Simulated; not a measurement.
# Ba4P4Zn2, PBE: a self-consistent calculation at fixed positions

Program: an electronic-structure code (development build), plane waves with its own PAW datasets. The cell is a known structure type with other elements put in, then strained and with its atoms displaced. It was generated, and needn't be a real material.

## Input

Lengths are in Å, energies in eV and positions fractional. Keys for the starting density, mixing and convergence are left out.

```yaml
crystal:
  lattice:
    - [-0.000161, 0.000246, 6.640536]
    - [6.742406, -3.431038, 3.319978]
    - [6.742849, 3.431592, -3.320304]
  atoms:
    - { symbol: Ba, position: [0.314175, 0.040182, 0.66269] }
    - { symbol: Ba, position: [0.744064, 0.915442, 0.346591] }
    - { symbol: Ba, position: [0.206327, 0.668212, 0.042444] }
    - { symbol: Ba, position: [0.79577, 0.339047, 0.947688] }
    - { symbol: P, position: [0.296531, 0.810394, 0.414426] }
    - { symbol: P, position: [0.689489, 0.197529, 0.623238] }
    - { symbol: P, position: [0.178609, 0.41032, 0.815311] }
    - { symbol: P, position: [0.763859, 0.601539, 0.167399] }
    - { symbol: Zn, position: [0.256256, 0.510959, 0.491083] }
    - { symbol: Zn, position: [0.784338, 0.45779, 0.495821] }
kpoints:
  mp_grid: { grid: [4, 3, 3], shift: [0.5, 0.0, 0.0] }
magnetization:
  spin_polarized: false
scf:
  occupations: { method: fermi_dirac }
  lower_state_search: "off"
hamiltonian:
  pseudopotentials: { kind: paw }
  xc: pbe
basis:
  ecutwfc: 420
```

## Result

- Free energy: -33467.4074 eV per cell, -3346.7407 eV per atom (its zero depends on the PAW datasets)
- Energy extrapolated to zero smearing: -33467.4055 eV per cell
- Valence electrons: 84
- k-points at the start of the run: 18
- Spin: not polarised

Electrons near each atom are the smooth valence density's integral over a sphere (radii in Å: Ba 1.40, P 1.39, Zn 1.40). The spheres may overlap, only waves up to 11 Å⁻¹ are summed, and the values aren't ionic charges.

| Atom | Electrons |
|---|---|
| Ba 1 | 7.37 |
| Ba 2 | 7.37 |
| Ba 3 | 7.36 |
| Ba 4 | 7.37 |
| P 5 | 4.37 |
| P 6 | 4.44 |
| P 7 | 4.31 |
| P 8 | 4.39 |
| Zn 9 | 11.24 |
| Zn 10 | 11.21 |

Long-wave Fourier components of the smooth valence density, as its integral over the cell times exp(-iG·r), in electrons:

| h k l | d, Å | Re | Im |
|---|---|---|---|
| 0 1 1 | 6.743 | 18.8 | 2.21 |
| 0 0 1 | 6.117 | -18.4 | 0.75 |
| 0 1 0 | 6.116 | -19.3 | 0.17 |
| 1 0 -1 | 5.957 | -2.90 | 1.87 |
| 1 1 0 | 5.957 | 3.41 | -0.76 |
| 1 0 0 | 4.772 | 2.08 | 0.46 |
| 1 1 -1 | 4.772 | -0.95 | -0.21 |
| 1 1 1 | 3.895 | 6.57 | -1.30 |
| 1 0 -2 | 3.895 | 7.68 | -4.01 |
| 1 -1 -1 | 3.895 | -4.32 | 3.47 |
| 1 2 0 | 3.895 | -12.1 | 0.00 |
| 0 1 2 | 3.760 | -23.5 | -2.35 |
| 0 2 1 | 3.760 | -20.3 | -4.47 |
| 1 -1 -2 | 3.723 | -3.76 | -0.54 |

This state isn't known to be the ground state.
